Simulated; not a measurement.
# Rh6P4Mg, r2SCAN with spin-orbit coupling: a self-consistent calculation at fixed positions

Program: an electronic-structure code (development build), plane waves with its own PAW datasets. The cell matches entry 1522253 of the Crystallography Open Database, at 1.026 times its volume per atom.

## Input

Lengths are in Å, energies in eV and positions fractional. Keys for the starting density, mixing and convergence are left out.

```yaml
crystal:
  lattice:
    - [3.544714, 6.139623, 0.0]
    - [-3.544714, 6.139623, 0.0]
    - [0.0, 0.0, 3.549253]
  atoms:
    - { symbol: Rh, position: [0.1925, 0.615, 0.5] }
    - { symbol: Rh, position: [0.615, 0.1925, 0.5] }
    - { symbol: Rh, position: [0.1925, 0.1925, 0.5] }
    - { symbol: Rh, position: [0.5344, 0.9312, 0.0] }
    - { symbol: Rh, position: [0.9312, 0.5344, 0.0] }
    - { symbol: Rh, position: [0.5344, 0.5344, 0.0] }
    - { symbol: P, position: [0.3333, 0.3334, 0.0] }
    - { symbol: Mg, position: [0.0, 0.0, 0.0] }
    - { symbol: P, position: [0.814, 0.372, 0.5] }
    - { symbol: P, position: [0.372, 0.814, 0.5] }
    - { symbol: P, position: [0.814, 0.814, 0.5] }
kpoints:
  mp_grid: { grid: [3, 3, 5], shift: [0.0, 0.0, 0.5] }
magnetization:
  noncollinear: true
  spin_orbit: true
scf:
  occupations: { method: gaussian, width: 0.0221 }
hamiltonian:
  pseudopotentials: { kind: paw_fr }
  xc: r2scan
basis:
  ecutwfc: 500
```

## Result

- Free energy: -43421.1548 eV per cell, -3947.3777 eV per atom (its zero depends on the PAW datasets)
- Energy extrapolated to zero smearing: -43421.1534 eV per cell
- Valence electrons: 132
- k-points at the start of the run: 12
- Spin: spinor wavefunctions, with every site's spin moment under 0.01 μB

Electrons near each atom are the smooth valence density's integral over a sphere (radii in Å: Rh 1.40, P 1.39, Mg 1.40). The spheres may overlap, only waves up to 11 Å⁻¹ are summed, and the values aren't ionic charges.

| Atom | Electrons |
|---|---|
| Rh 1 | 16.61 |
| Rh 2 | 16.61 |
| Rh 3 | 16.61 |
| Rh 4 | 16.54 |
| Rh 5 | 16.54 |
| Rh 6 | 16.54 |
| P 7 | 5.18 |
| Mg 8 | 8.88 |
| P 9 | 5.06 |
| P 10 | 5.06 |
| P 11 | 5.06 |

Long-wave Fourier components of the smooth valence density, as the integral over the cell of the density times exp(-iG·r), in electrons:

| h k l | d, Å | Re | Im |
|---|---|---|---|
| 0 1 0 | 6.140 | -9.08 | -4.44 |
| 1 0 0 | 6.140 | -9.08 | -4.44 |
| 1 1 0 | 6.140 | -9.08 | 4.44 |
| 0 0 1 | 3.549 | 2.80 | 0.00 |
| 1 2 0 | 3.545 | -8.68 | 0.00 |
| 1 -1 0 | 3.545 | -8.68 | 0.00 |
| 2 1 0 | 3.545 | -8.68 | 0.00 |
| 0 1 1 | 3.073 | -5.02 | 18.9 |
| 0 1 -1 | 3.073 | -5.02 | 18.9 |
| 1 0 1 | 3.073 | -5.02 | 18.9 |
| 1 0 -1 | 3.073 | -5.02 | 18.9 |
| 1 1 1 | 3.073 | -5.02 | -18.9 |
| 1 1 -1 | 3.073 | -5.02 | -18.9 |
| 0 2 0 | 3.070 | 15.4 | -20.2 |

This state isn't known to be the ground state.
